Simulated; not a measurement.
# Na2Cr2S4, r2SCAN +U: a self-consistent calculation at fixed positions

Program: an electronic-structure code (development build), plane waves with its own PAW datasets. The cell matches entry 9012109 of the Crystallography Open Database, at 0.998 times its volume per atom.

## Input

Lengths are in Å, energies in eV and positions fractional. Keys for the starting density, mixing and convergence are left out.

```yaml
crystal:
  lattice:
    - [3.55244168, 2.05100936, 12.98750049]
    - [-1.77622084, 1.02550468, 6.49375024]
    - [0.0, -2.05099936, 6.49375024]
  atoms:
    - { symbol: Na, position: [0.25, 0.5, 0.5] }
    - { symbol: Na, position: [0.75, 0.5, 0.5] }
    - { symbol: Cr, position: [0.0, 0.0, 0.0] }
    - { symbol: Cr, position: [0.5, 0.0, 0.0] }
    - { symbol: S, position: [0.1331, 0.2662, 0.2662] }
    - { symbol: S, position: [0.6331, 0.2662, 0.2662] }
    - { symbol: S, position: [0.3669, 0.7338, 0.7338] }
    - { symbol: S, position: [0.8669, 0.7338, 0.7338] }
kpoints:
  mp_grid: { grid: [3, 6, 6], shift: [0.0, 0.0, 0.0] }
magnetization:
  spin_polarized: true
scf:
  occupations: { method: fermi_dirac }
hamiltonian:
  pseudopotentials: { kind: paw }
  xc: r2scan
  hubbard:
    projectors: all-electron-ortho-atomic
    sites: [{ species: Cr, l: d, u_eff: 2.24 }]
basis:
  ecutwfc: 500
```

## Result

- Free energy: -13373.5471 eV per cell, -1671.6934 eV per atom (its zero depends on the PAW datasets)
- Energy extrapolated to zero smearing: -13373.5471 eV per cell
- Valence electrons: 70
- k-points at the start of the run: 34
- Spin: collinear
- Total spin moment of the cell: about 6.0 μB

Electrons near each atom are the smooth valence density's integral over a sphere (radii in Å: Na 1.40, Cr 1.40, S 1.32). The spheres may overlap, only waves up to 11 Å⁻¹ are summed, and the values aren't ionic charges. The spin moments are the program's own, from other spheres that don't overlap.

| Atom | Electrons | Spin moment, μB |
|---|---|---|
| Na 1 | 8.32 | 0.00 |
| Na 2 | 8.32 | 0.00 |
| Cr 3 | 13.28 | 2.94 |
| Cr 4 | 13.28 | 2.94 |
| S 5 | 5.48 | -0.11 |
| S 6 | 5.48 | -0.11 |
| S 7 | 5.48 | -0.11 |
| S 8 | 5.48 | -0.11 |

Long-wave Fourier components of the smooth valence density, as its integral over the cell times exp(-iG·r), in electrons:

| h k l | d, Å | Re | Im |
|---|---|---|---|
| 2 1 1 | 6.494 | 14.9 | 0.00 |
| 4 2 2 | 3.247 | 23.2 | 0.00 |
| 2 0 0 | 3.039 | 4.30 | 0.00 |
| 0 0 1 | 3.039 | 4.30 | 0.00 |
| 0 1 0 | 3.039 | 4.30 | 0.00 |
| 2 1 0 | 2.934 | 21.4 | 0.00 |
| 2 0 1 | 2.934 | 21.4 | 0.00 |
| 0 1 1 | 2.934 | 21.4 | 0.00 |
| 4 1 1 | 2.601 | 36.7 | 0.00 |
| 2 1 2 | 2.601 | 36.7 | 0.00 |
| 2 2 1 | 2.601 | 36.7 | 0.00 |
| 4 2 1 | 2.414 | 0.64 | 0.00 |
| 4 1 2 | 2.414 | 0.64 | 0.00 |
| 2 2 2 | 2.414 | 0.64 | 0.00 |

This state isn't known to be the ground state.
